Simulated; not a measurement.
# W2Hg2O8, PBE: a self-consistent calculation at fixed positions

Program: an electronic-structure code (development build), plane waves with its own PAW datasets. The cell is strained, with displaced atoms. It was generated, and needn't be a real material.

## Input

Lengths are in Å, energies in eV and positions fractional. Keys for the starting density, mixing and convergence are left out.

```yaml
crystal:
  lattice:
    - [0.004349, 6.136542, -0.000309]
    - [5.806323, -3.064152, -0.002947]
    - [2.07219, 0.001711, -4.83069]
  atoms:
    - { symbol: W, position: [0.189186, 0.006996, 0.745591] }
    - { symbol: W, position: [0.825408, 0.0051, 0.252636] }
    - { symbol: Hg, position: [0.503527, 0.511239, 0.991845] }
    - { symbol: Hg, position: [0.990442, 0.491268, 0.501109] }
    - { symbol: O, position: [0.186252, 0.200176, 0.976118] }
    - { symbol: O, position: [0.998865, 0.811925, 0.517427] }
    - { symbol: O, position: [0.822524, 0.812997, 0.01689] }
    - { symbol: O, position: [0.003667, 0.195867, 0.46468] }
    - { symbol: O, position: [0.476951, 0.226402, 0.534427] }
    - { symbol: O, position: [0.248227, 0.76823, 0.96818] }
    - { symbol: O, position: [0.530521, 0.77726, 0.479118] }
    - { symbol: O, position: [0.743069, 0.220052, 0.049565] }
kpoints:
  mp_grid: { grid: [4, 4, 4], shift: [0.5, 0.0, 0.0] }
magnetization:
  spin_polarized: false
scf:
  occupations: { method: fermi_dirac }
  lower_state_search: "off"
hamiltonian:
  pseudopotentials: { kind: paw }
  xc: pbe
basis:
  ecutwfc: 420
```

## Result

- Free energy: -52934.5686 eV per cell, -4411.2140 eV per atom (its zero depends on the PAW datasets)
- Energy extrapolated to zero smearing: -52934.5686 eV per cell
- Valence electrons: 116
- k-points at the start of the run: 32
- Spin: not polarised

Electrons near each atom are the smooth valence density's integral over a sphere (radii in Å: W 1.40, Hg 1.40, O 0.95). The spheres may overlap, only waves up to 11 Å⁻¹ are summed, and the values aren't ionic charges.

| Atom | Electrons |
|---|---|
| W 1 | 13.46 |
| W 2 | 13.61 |
| Hg 3 | 18.50 |
| Hg 4 | 18.49 |
| O 5 | 5.71 |
| O 6 | 5.71 |
| O 7 | 5.71 |
| O 8 | 5.76 |
| O 9 | 5.76 |
| O 10 | 5.67 |
| O 11 | 5.70 |
| O 12 | 5.74 |

Long-wave Fourier components of the smooth valence density, as its integral over the cell times exp(-iG·r), in electrons:

| h k l | d, Å | Re | Im |
|---|---|---|---|
| 0 1 0 | 5.337 | -0.76 | -0.70 |
| 1 0 0 | 5.323 | 13.4 | 1.02 |
| 1 -1 0 | 5.317 | 13.2 | 0.99 |
| 0 0 1 | 4.830 | -0.56 | 0.43 |
| 0 1 1 | 4.595 | -1.77 | 0.79 |
| 1 0 1 | 3.989 | -5.44 | -3.15 |
| 1 -1 -1 | 3.986 | 6.04 | -0.06 |
| 1 0 -1 | 3.271 | -40.7 | 1.23 |
| 1 -1 1 | 3.269 | 40.4 | 1.91 |
| 1 1 1 | 3.126 | 39.5 | -0.08 |
| 1 -2 -1 | 3.122 | -39.5 | -1.01 |
| 1 1 0 | 3.080 | 8.64 | -2.11 |
| 1 -2 0 | 3.076 | 8.47 | -1.97 |
| 2 -1 0 | 3.068 | -29.7 | -0.64 |

This state isn't known to be the ground state.
